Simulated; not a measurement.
# Tl2Au6Rb4, r2SCAN: a self-consistent calculation at fixed positions

Program: an electronic-structure code (development build), plane waves with its own PAW datasets. The cell is a slab in vacuum. It was generated, and needn't be a real material.

## Input

Lengths are in Å, energies in eV and positions fractional. Keys for the starting density, mixing and convergence are left out.

```yaml
crystal:
  lattice:
    - [6.872525, 0.0, 0.0]
    - [0.024832, -9.223858, 0.0]
    - [0.0, 0.0, 17.788255]
  atoms:
    - { symbol: Tl, position: [0.490172, 0.431372, 0.285877] }
    - { symbol: Tl, position: [0.50852, 0.54808, 0.096877] }
    - { symbol: Au, position: [0.203902, 0.23816, 0.280114] }
    - { symbol: Au, position: [0.802137, 0.223992, 0.284438] }
    - { symbol: Au, position: [0.768694, 0.795497, 0.120785] }
    - { symbol: Au, position: [0.185095, 0.761392, 0.118777] }
    - { symbol: Au, position: [0.982318, 0.990255, 0.201019] }
    - { symbol: Au, position: [0.008009, 0.009871, 0.039918] }
    - { symbol: Rb, position: [0.014023, 0.635367, 0.284485] }
    - { symbol: Rb, position: [0.005798, 0.373283, 0.131082] }
    - { symbol: Rb, position: [0.493688, 0.867817, 0.280411] }
    - { symbol: Rb, position: [0.520232, 0.148116, 0.127005] }
kpoints:
  mp_grid: { grid: [3, 2, 1], shift: [0.5, 0.0, 0.0] }
magnetization:
  spin_polarized: false
scf:
  occupations: { method: fermi_dirac }
  lower_state_search: "off"
hamiltonian:
  pseudopotentials: { kind: paw }
  xc: r2scan
basis:
  ecutwfc: 500
```

## Result

- Free energy: -115010.0268 eV per cell, -9584.1689 eV per atom (its zero depends on the PAW datasets)
- Energy extrapolated to zero smearing: -115010.0021 eV per cell
- Valence electrons: 176
- k-points at the start of the run: 4
- Spin: not polarised

Electrons near each atom are the smooth valence density's integral over a sphere (radii in Å: Tl 1.40, Au 1.40, Rb 1.40). The spheres may overlap, only waves up to 11 Å⁻¹ are summed, and the values aren't ionic charges.

| Atom | Electrons |
|---|---|
| Tl 1 | 11.30 |
| Tl 2 | 11.21 |
| Au 3 | 17.83 |
| Au 4 | 17.79 |
| Au 5 | 17.79 |
| Au 6 | 17.76 |
| Au 7 | 17.79 |
| Au 8 | 17.74 |
| Rb 9 | 7.46 |
| Rb 10 | 7.47 |
| Rb 11 | 7.44 |
| Rb 12 | 7.45 |

Long-wave Fourier components of the smooth valence density, as its integral over the cell times exp(-iG·r), in electrons:

| h k l | d, Å | Re | Im |
|---|---|---|---|
| 0 0 1 | 17.788 | 59.9 | -134 |
| 0 1 0 | 9.224 | 23.7 | -2.28 |
| 0 0 2 | 8.894 | -51.8 | -56.4 |
| 0 1 1 | 8.188 | 9.13 | 13.2 |
| 0 1 -1 | 8.188 | 29.3 | 37.9 |
| 1 0 0 | 6.872 | 31.4 | 1.79 |
| 1 0 1 | 6.411 | 20.7 | -18.0 |
| 1 0 -1 | 6.411 | 17.5 | 20.8 |
| 0 1 2 | 6.402 | 40.2 | 11.2 |
| 0 1 -2 | 6.402 | -33.6 | 43.6 |
| 0 0 3 | 5.929 | -1.88 | 0.91 |
| 1 1 0 | 5.518 | 36.4 | 7.08 |
| 1 -1 0 | 5.504 | 37.1 | 6.60 |
| 1 0 2 | 5.438 | 1.17 | -16.5 |

This state isn't known to be the ground state.
